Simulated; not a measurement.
# AgMgAs, PBE: a self-consistent calculation at fixed positions

Program: an electronic-structure code (development build), plane waves with its own PAW datasets. The cell matches entry 1509198 of the Crystallography Open Database, at 1.017 times its volume per atom.

## Input

Lengths are in Å, energies in eV and positions fractional. Keys for the starting density, mixing and convergence are left out.

```yaml
crystal:
  lattice:
    - [0.0, 3.137371, 3.137371]
    - [3.137371, 0.0, 3.137371]
    - [3.137371, 3.137371, 0.0]
  atoms:
    - { symbol: Ag, position: [0.25, 0.25, 0.25] }
    - { symbol: Mg, position: [0.0, 0.0, 0.0] }
    - { symbol: As, position: [0.5, 0.5, 0.5] }
kpoints:
  mp_grid: { grid: [5, 5, 5], shift: [0.0, 0.0, 0.0] }
magnetization:
  spin_polarized: false
scf:
  occupations: { method: fermi_dirac }
  lower_state_search: "off"
hamiltonian:
  pseudopotentials: { kind: paw }
  xc: pbe
basis:
  ecutwfc: 420
```

## Result

- Free energy: -14371.1068 eV per cell, -4790.3689 eV per atom (its zero depends on the PAW datasets)
- Energy extrapolated to zero smearing: -14371.0968 eV per cell
- Valence electrons: 44
- k-points at the start of the run: 10
- Spin: not polarised

Electrons near each atom are the smooth valence density's integral over a sphere (radii in Å: Ag 1.40, Mg 1.40, As 1.40). The spheres may overlap, only waves up to 11 Å⁻¹ are summed, and the values aren't ionic charges.

| Atom | Electrons |
|---|---|
| Ag 1 | 18.24 |
| Mg 2 | 8.92 |
| As 3 | 14.05 |

Long-wave Fourier components of the smooth valence density, as its integral over the cell times exp(-iG·r), in electrons:

| h k l | d, Å | Re | Im |
|---|---|---|---|
| 0 1 0 | 3.623 | -3.64 | -14.2 |
| 1 0 0 | 3.623 | -3.64 | -14.2 |
| 1 1 1 | 3.623 | -3.64 | 14.2 |
| 0 0 1 | 3.623 | -3.64 | -14.2 |
| 0 1 1 | 3.137 | 4.51 | 0.00 |
| 1 0 1 | 3.137 | 4.51 | 0.00 |
| 1 1 0 | 3.137 | 4.51 | 0.00 |
| 0 1 -1 | 2.219 | 23.5 | 0.00 |
| 1 0 -1 | 2.219 | 23.5 | 0.00 |
| 1 2 1 | 2.219 | 23.5 | 0.00 |
| 1 -1 0 | 2.219 | 23.5 | 0.00 |
| 2 1 1 | 2.219 | 23.5 | 0.00 |
| 1 1 2 | 2.219 | 23.5 | 0.00 |
| 0 2 1 | 1.892 | -1.15 | 7.63 |

This state isn't known to be the ground state.
